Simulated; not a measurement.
# TeO2Dy2, PBEsol: a self-consistent calculation at fixed positions

Program: an electronic-structure code (development build), plane waves with its own PAW datasets. The cell is strained, with displaced atoms. It was generated, and needn't be a real material.

## Input

Lengths are in Å, energies in eV and positions fractional. Keys for the starting density, mixing and convergence are left out.

```yaml
crystal:
  lattice:
    - [-0.066302, 3.971931, -0.08621]
    - [4.011844, -0.066302, -0.038282]
    - [2.033281, 2.089083, -6.335784]
  atoms:
    - { symbol: Te, position: [0.989379, 0.99846, 0.003613] }
    - { symbol: O, position: [0.266551, 0.754278, 0.492299] }
    - { symbol: O, position: [0.751733, 0.25233, 0.502191] }
    - { symbol: Dy, position: [0.331388, 0.338387, 0.322808] }
    - { symbol: Dy, position: [0.667206, 0.662701, 0.668778] }
kpoints:
  mp_grid: { grid: [5, 5, 3], shift: [0.0, 0.5, 0.0] }
magnetization:
  spin_polarized: false
scf:
  occupations: { method: cold, width: 0.0153 }
  lower_state_search: "off"
hamiltonian:
  pseudopotentials: { kind: paw }
  xc: pbesol
basis:
  ecutwfc: 420
```

## Result

- Free energy: -29016.6717 eV per cell, -5803.3343 eV per atom (its zero depends on the PAW datasets)
- Energy extrapolated to zero smearing: -29016.6726 eV per cell
- Valence electrons: 68
- k-points at the start of the run: 38
- Spin: not polarised

Electrons near each atom are the smooth valence density's integral over a sphere (radii in Å: Te 1.40, O 0.95, Dy 1.40). The spheres may overlap, only waves up to 11 Å⁻¹ are summed, and the values aren't ionic charges.

| Atom | Electrons |
|---|---|
| Te 1 | 14.09 |
| O 2 | 5.66 |
| O 3 | 5.66 |
| Dy 4 | 17.97 |
| Dy 5 | 17.97 |

Long-wave Fourier components of the smooth valence density, as its integral over the cell times exp(-iG·r), in electrons:

| h k l | d, Å | Re | Im |
|---|---|---|---|
| 0 0 1 | 6.268 | -13.8 | -0.95 |
| 0 1 1 | 3.842 | -3.33 | -0.49 |
| 1 0 1 | 3.831 | -4.33 | 0.01 |
| 0 1 0 | 3.797 | -3.95 | 0.16 |
| 1 0 0 | 3.736 | -3.59 | 0.71 |
| 0 0 2 | 3.134 | 4.21 | -0.91 |
| 1 0 2 | 2.942 | 34.2 | 1.62 |
| 0 1 2 | 2.923 | 33.5 | 0.90 |
| 1 -1 0 | 2.869 | 24.7 | 1.03 |
| 0 1 -1 | 2.864 | 33.1 | -0.43 |
| 1 0 -1 | 2.816 | 33.6 | 0.20 |
| 1 1 1 | 2.774 | 24.0 | 1.64 |
| 1 -1 1 | 2.626 | 6.53 | -0.22 |
| 1 -1 -1 | 2.592 | 4.92 | 0.41 |

This state isn't known to be the ground state.
